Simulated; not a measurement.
# CrK2F6, PBE: a self-consistent calculation at fixed positions

Program: an electronic-structure code (development build), plane waves with its own PAW datasets. The cell is a known structure type with other elements put in, at an estimated volume. It was generated, and needn't be a real material.

## Input

Lengths are in Å, energies in eV and positions fractional. Keys for the starting density, mixing and convergence are left out.

```yaml
crystal:
  lattice:
    - [0.0, 4.145395, 4.145395]
    - [4.145395, 0.0, 4.145395]
    - [4.145395, 4.145395, 0.0]
  atoms:
    - { symbol: Cr, position: [0.0, 0.0, 0.0] }
    - { symbol: K, position: [0.25, 0.25, 0.25] }
    - { symbol: K, position: [0.75, 0.75, 0.75] }
    - { symbol: F, position: [0.798, 0.202, 0.202] }
    - { symbol: F, position: [0.202, 0.798, 0.202] }
    - { symbol: F, position: [0.202, 0.798, 0.798] }
    - { symbol: F, position: [0.798, 0.202, 0.798] }
    - { symbol: F, position: [0.202, 0.202, 0.798] }
    - { symbol: F, position: [0.798, 0.798, 0.202] }
kpoints:
  mp_grid: { grid: [4, 4, 4], shift: [0.0, 0.0, 0.0] }
magnetization:
  spin_polarized: false
scf:
  occupations: { method: cold, width: 0.0169 }
  lower_state_search: "off"
hamiltonian:
  pseudopotentials: { kind: paw }
  xc: pbe
basis:
  ecutwfc: 420
```

## Result

- Free energy: -11307.9892 eV per cell, -1256.4432 eV per atom (its zero depends on the PAW datasets)
- Energy extrapolated to zero smearing: -11307.9884 eV per cell
- Valence electrons: 74
- k-points at the start of the run: 8
- Spin: not polarised

Electrons near each atom are the smooth valence density's integral over a sphere (radii in Å: Cr 1.40, K 1.40, F 0.96). The spheres may overlap, only waves up to 11 Å⁻¹ are summed, and the values aren't ionic charges.

| Atom | Electrons |
|---|---|
| Cr 1 | 18.59 |
| K 2 | 7.80 |
| K 3 | 7.80 |
| F 4 | 6.82 |
| F 5 | 6.82 |
| F 6 | 6.82 |
| F 7 | 6.82 |
| F 8 | 6.82 |
| F 9 | 6.82 |

Long-wave Fourier components of the smooth valence density, as its integral over the cell times exp(-iG·r), in electrons:

| h k l | d, Å | Re | Im |
|---|---|---|---|
| 0 0 1 | 4.787 | 22.8 | 0.00 |
| 0 1 0 | 4.787 | 22.8 | 0.00 |
| 1 0 0 | 4.787 | 22.8 | 0.00 |
| 1 1 1 | 4.787 | 22.8 | 0.00 |
| 0 1 1 | 4.145 | 12.8 | 0.00 |
| 1 0 1 | 4.145 | 12.8 | 0.00 |
| 1 1 0 | 4.145 | 12.8 | 0.00 |
| 0 1 -1 | 2.931 | 11.9 | 0.00 |
| 1 0 -1 | 2.931 | 11.9 | 0.00 |
| 1 1 2 | 2.931 | 11.9 | 0.00 |
| 1 -1 0 | 2.931 | 11.9 | 0.00 |
| 1 2 1 | 2.931 | 11.9 | 0.00 |
| 2 1 1 | 2.931 | 11.9 | 0.00 |
| 0 1 2 | 2.500 | 6.20 | 0.00 |

This state isn't known to be the ground state.
